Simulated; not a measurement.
# Rh4O8Mg2, LDA: a self-consistent calculation at fixed positions

Program: an electronic-structure code (development build), plane waves with its own PAW datasets. The cell is strained, with displaced atoms. It was generated, and needn't be a real material.

## Input

Lengths are in Å, energies in eV and positions fractional. Keys for the starting density, mixing and convergence are left out.

```yaml
crystal:
  lattice:
    - [0.00977, 4.2731, 4.352103]
    - [4.391899, 0.009363, 4.352511]
    - [4.332901, 4.21451, 0.068361]
  atoms:
    - { symbol: Rh, position: [0.6485, 0.635718, 0.58565] }
    - { symbol: Rh, position: [0.10051, 0.662022, 0.602936] }
    - { symbol: Rh, position: [0.623139, 0.646203, 0.096195] }
    - { symbol: Rh, position: [0.632187, 0.142291, 0.627299] }
    - { symbol: O, position: [0.368469, 0.356554, 0.399578] }
    - { symbol: O, position: [0.375692, 0.889118, 0.860998] }
    - { symbol: O, position: [0.375008, 0.413764, 0.839754] }
    - { symbol: O, position: [0.878445, 0.365333, 0.868626] }
    - { symbol: O, position: [0.848701, 0.380048, 0.360906] }
    - { symbol: O, position: [0.88512, 0.832537, 0.912104] }
    - { symbol: O, position: [0.386892, 0.889916, 0.36014] }
    - { symbol: O, position: [0.868062, 0.832315, 0.41933] }
    - { symbol: Mg, position: [0.005608, 0.001109, 0.004848] }
    - { symbol: Mg, position: [0.227625, 0.262839, 0.247885] }
kpoints:
  mp_grid: { grid: [4, 4, 4], shift: [0.5, 0.5, 0.0] }
magnetization:
  spin_polarized: false
scf:
  occupations: { method: fermi_dirac }
  lower_state_search: "off"
hamiltonian:
  pseudopotentials: { kind: paw }
  xc: lda
basis:
  ecutwfc: 420
```

## Result

- Free energy: -33353.5531 eV per cell, -2382.3966 eV per atom (its zero depends on the PAW datasets)
- Energy extrapolated to zero smearing: -33353.4949 eV per cell
- Valence electrons: 136
- k-points at the start of the run: 32
- Spin: not polarised

Electrons near each atom are the smooth valence density's integral over a sphere (radii in Å: Rh 1.40, O 0.95, Mg 1.40). The spheres may overlap, only waves up to 11 Å⁻¹ are summed, and the values aren't ionic charges.

| Atom | Electrons |
|---|---|
| Rh 1 | 16.65 |
| Rh 2 | 16.62 |
| Rh 3 | 16.39 |
| Rh 4 | 16.31 |
| O 5 | 5.56 |
| O 6 | 5.62 |
| O 7 | 5.60 |
| O 8 | 5.60 |
| O 9 | 5.68 |
| O 10 | 5.63 |
| O 11 | 5.60 |
| O 12 | 5.87 |
| Mg 13 | 10.26 |
| Mg 14 | 10.09 |

Long-wave Fourier components of the smooth valence density, as its integral over the cell times exp(-iG·r), in electrons:

| h k l | d, Å | Re | Im |
|---|---|---|---|
| 1 1 1 | 5.003 | -12.5 | -11.1 |
| 1 0 0 | 4.989 | -7.66 | 15.0 |
| 0 1 0 | 4.988 | -10.4 | 15.7 |
| 0 0 1 | 4.898 | -14.1 | 10.4 |
| 0 1 1 | 4.357 | 2.22 | 0.44 |
| 1 1 0 | 4.317 | -4.02 | -1.05 |
| 1 0 1 | 4.239 | -2.10 | -2.20 |
| 1 2 1 | 3.091 | 14.4 | -0.88 |
| 1 -1 0 | 3.056 | 14.4 | -5.37 |
| 2 1 1 | 3.049 | 14.4 | -3.45 |
| 1 0 -1 | 3.042 | 13.7 | -1.74 |
| 1 1 2 | 3.021 | 14.8 | -1.02 |
| 0 1 -1 | 3.001 | 13.8 | -0.95 |
| 0 2 1 | 2.635 | 23.4 | 17.1 |

This state isn't known to be the ground state.
